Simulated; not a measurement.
# F6CdPt, r2SCAN: a self-consistent calculation at fixed positions

Program: an electronic-structure code (development build), plane waves with its own PAW datasets. The cell is strained, with displaced atoms. It was generated, and needn't be a real material.

## Input

Lengths are in Å, energies in eV and positions fractional. Keys for the starting density, mixing and convergence are left out.

```yaml
crystal:
  lattice:
    - [5.120073, 0.015147, -0.013854]
    - [-2.546919, 4.415958, 0.00019]
    - [-2.568858, 1.459529, 4.894501]
  atoms:
    - { symbol: F, position: [0.230901, 0.092832, 0.773905] }
    - { symbol: F, position: [0.926173, 0.376944, 0.797072] }
    - { symbol: F, position: [0.648321, 0.769466, 0.79596] }
    - { symbol: F, position: [0.748281, 0.9041, 0.237064] }
    - { symbol: F, position: [0.070993, 0.621155, 0.2171] }
    - { symbol: F, position: [0.39153, 0.253131, 0.21187] }
    - { symbol: Cd, position: [0.484546, 0.489275, 0.487296] }
    - { symbol: Pt, position: [0.009845, 0.986521, 0.018848] }
kpoints:
  mp_grid: { grid: [4, 4, 4], shift: [0.0, 0.5, 0.0] }
magnetization:
  spin_polarized: false
scf:
  occupations: { method: cold, width: 0.0115 }
  lower_state_search: "off"
hamiltonian:
  pseudopotentials: { kind: paw }
  xc: r2scan
basis:
  ecutwfc: 500
```

## Result

- Free energy: -25660.7094 eV per cell, -3207.5887 eV per atom (its zero depends on the PAW datasets)
- Energy extrapolated to zero smearing: -25660.7094 eV per cell
- Valence electrons: 80
- k-points at the start of the run: 32
- Spin: not polarised

Electrons near each atom are the smooth valence density's integral over a sphere (radii in Å: F 0.96, Cd 1.40, Pt 1.40). The spheres may overlap, only waves up to 11 Å⁻¹ are summed, and the values aren't ionic charges.

| Atom | Electrons |
|---|---|
| F 1 | 6.76 |
| F 2 | 6.73 |
| F 3 | 6.80 |
| F 4 | 6.73 |
| F 5 | 6.85 |
| F 6 | 6.78 |
| Cd 7 | 18.59 |
| Pt 8 | 17.99 |

Long-wave Fourier components of the smooth valence density, as the integral over the cell of the density times exp(-iG·r), in electrons:

| h k l | d, Å | Re | Im |
|---|---|---|---|
| 0 0 1 | 4.890 | 5.60 | -3.25 |
| 1 0 0 | 4.245 | 0.80 | -1.10 |
| 0 1 0 | 4.239 | -0.59 | 0.03 |
| 1 -1 -1 | 4.236 | 0.22 | -0.63 |
| 1 0 -1 | 3.811 | 29.9 | -0.46 |
| 0 1 1 | 3.783 | 29.8 | 2.44 |
| 1 -1 0 | 3.780 | 31.5 | -1.43 |
| 0 1 -1 | 2.827 | 19.2 | 0.72 |
| 1 -1 -2 | 2.827 | 22.6 | -0.81 |
| 1 0 1 | 2.820 | 21.7 | 2.27 |
| 1 1 0 | 2.562 | 5.15 | 3.24 |
| 2 -1 -1 | 2.560 | 7.47 | -1.20 |
| 1 -2 -1 | 2.549 | 7.30 | -3.05 |
| 1 0 -2 | 2.455 | -2.08 | 0.68 |

This state isn't known to be the ground state.
